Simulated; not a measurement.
# O2NaTl, HSE06 with spin-orbit coupling: a self-consistent calculation at fixed positions

Program: an electronic-structure code (development build), plane waves with its own PAW datasets. The cell matches entry 1538285 of the Crystallography Open Database, at 1.035 times its volume per atom.

## Input

Lengths are in Å, energies in eV and positions fractional. Keys for the starting density, mixing and convergence are left out.

```yaml
crystal:
  lattice:
    - [1.694188, 2.934414, 0.0]
    - [-1.694188, 2.934414, 0.0]
    - [0.0, -1.956276, 5.563005]
  atoms:
    - { symbol: O, position: [0.25, 0.25, 0.75] }
    - { symbol: O, position: [0.75, 0.75, 0.25] }
    - { symbol: Na, position: [0.5, 0.5, 0.5] }
    - { symbol: Tl, position: [0.0, 0.0, 0.0] }
kpoints:
  mp_grid: { grid: [4, 4, 2], shift: [0, 0, 0] }
magnetization:
  noncollinear: true
  spin_orbit: true
scf:
  occupations: { method: fermi_dirac, width: 0.0185 }
hamiltonian:
  pseudopotentials: { kind: paw_fr }
  xc: hse06
basis:
  ecutwfc: 420
```

## Result

The hybrid ran on the mesh above. Its free energy and density were then corrected to a 6×6×3 mesh, by adding the change that a PBE run showed between the two meshes.

- Free energy: -14076.3646 eV per cell, -3519.0911 eV per atom (its zero depends on the PAW datasets)
- Valence electrons: 34
- k-points at the start of the run: 14
- Spin: spinor wavefunctions, with every site's spin moment under 0.01 μB

Electrons near each atom are the smooth valence density's integral over a sphere (radii in Å: O 0.95, Na 1.40, Tl 1.40). The spheres may overlap, only waves up to 11 Å⁻¹ are summed, and the values aren't ionic charges.

| Atom | Electrons |
|---|---|
| O 1 | 5.56 |
| O 2 | 5.56 |
| Na 3 | 8.43 |
| Tl 4 | 11.12 |

Long-wave Fourier components of the smooth valence density, as its integral over the cell times exp(-iG·r), in electrons:

| h k l | d, Å | Re | Im |
|---|---|---|---|
| 0 0 1 | 5.563 | 2.38 | 0.00 |
| 0 1 0 | 2.890 | 0.04 | 0.00 |
| 1 0 0 | 2.890 | 0.04 | 0.00 |
| 1 1 -1 | 2.890 | 0.04 | 0.00 |
| 0 0 2 | 2.781 | 4.28 | 0.00 |
| 0 1 -1 | 2.768 | 4.24 | 0.00 |
| 1 0 -1 | 2.768 | 4.24 | 0.00 |
| 1 1 0 | 2.768 | 4.24 | 0.00 |
| 0 1 1 | 2.400 | 18.8 | 0.00 |
| 1 0 1 | 2.400 | 18.8 | 0.00 |
| 1 1 -2 | 2.400 | 18.8 | 0.00 |
| 1 1 1 | 2.204 | -1.08 | 0.00 |
| 0 1 -2 | 2.204 | -1.08 | 0.00 |
| 1 0 -2 | 2.204 | -1.08 | 0.00 |

This state isn't known to be the ground state.
